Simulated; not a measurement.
# Au4CdCu2, r2SCAN: a self-consistent calculation at fixed positions

Program: an electronic-structure code (development build), plane waves with its own PAW datasets. The cell is a crystal's, with a point defect. It was generated, and needn't be a real material.

## Input

Lengths are in Å, energies in eV and positions fractional. Keys for the starting density, mixing and convergence are left out.

```yaml
crystal:
  lattice:
    - [0.026042, 5.398306, 0.01674]
    - [5.355535, 0.026042, 0.013916]
    - [2.677187, 2.695812, -5.24455]
  atoms:
    - { symbol: Au, position: [0.405209, 0.403756, 0.724245] }
    - { symbol: Au, position: [0.596485, 0.127548, 0.278117] }
    - { symbol: Au, position: [0.865666, 0.863967, 0.729565] }
    - { symbol: Au, position: [0.132073, 0.599216, 0.268575] }
    - { symbol: Cd, position: [0.006649, 6.3e-05, 0.99684] }
    - { symbol: Cu, position: [0.753675, 0.252044, 0.50249] }
    - { symbol: Cu, position: [0.24655, 0.754695, 0.508848] }
kpoints:
  mp_grid: { grid: [4, 4, 4], shift: [0.5, 0.0, 0.0] }
magnetization:
  spin_polarized: false
scf:
  occupations: { method: methfessel_paxton, width: 0.0777 }
  lower_state_search: "off"
hamiltonian:
  pseudopotentials: { kind: paw }
  xc: r2scan
basis:
  ecutwfc: 500
```

## Result

- Free energy: -74178.0694 eV per cell, -10596.8671 eV per atom (its zero depends on the PAW datasets)
- Energy extrapolated to zero smearing: -74178.0690 eV per cell
- Valence electrons: 134
- k-points at the start of the run: 32
- Spin: not polarised

Electrons near each atom are the smooth valence density's integral over a sphere (radii in Å: Au 1.40, Cd 1.40, Cu 1.40). The spheres may overlap, only waves up to 11 Å⁻¹ are summed, and the values aren't ionic charges.

| Atom | Electrons |
|---|---|
| Au 1 | 18.07 |
| Au 2 | 18.03 |
| Au 3 | 18.08 |
| Au 4 | 18.02 |
| Cd 5 | 19.11 |
| Cu 6 | 19.46 |
| Cu 7 | 19.46 |

Long-wave Fourier components of the smooth valence density, as its integral over the cell times exp(-iG·r), in electrons:

| h k l | d, Å | Re | Im |
|---|---|---|---|
| 0 0 1 | 5.260 | -26.5 | 1.58 |
| 1 0 0 | 4.815 | 12.8 | -0.42 |
| 1 0 1 | 4.791 | 12.9 | -0.97 |
| 0 1 0 | 4.782 | 12.7 | 0.79 |
| 0 1 1 | 4.763 | 11.3 | 0.59 |
| 1 1 1 | 3.820 | -15.7 | 0.68 |
| 1 -1 0 | 3.784 | -15.9 | -1.42 |
| 1 1 0 | 3.103 | 42.7 | 46.0 |
| 1 1 2 | 3.079 | 43.3 | -49.6 |
| 1 -1 -1 | 3.072 | 42.6 | -46.0 |
| 1 -1 1 | 3.070 | 43.4 | 46.3 |
| 1 0 -1 | 2.949 | 17.4 | -0.87 |
| 0 1 -1 | 2.941 | 17.3 | 0.79 |
| 1 0 2 | 2.932 | 15.4 | -0.47 |

This state isn't known to be the ground state.
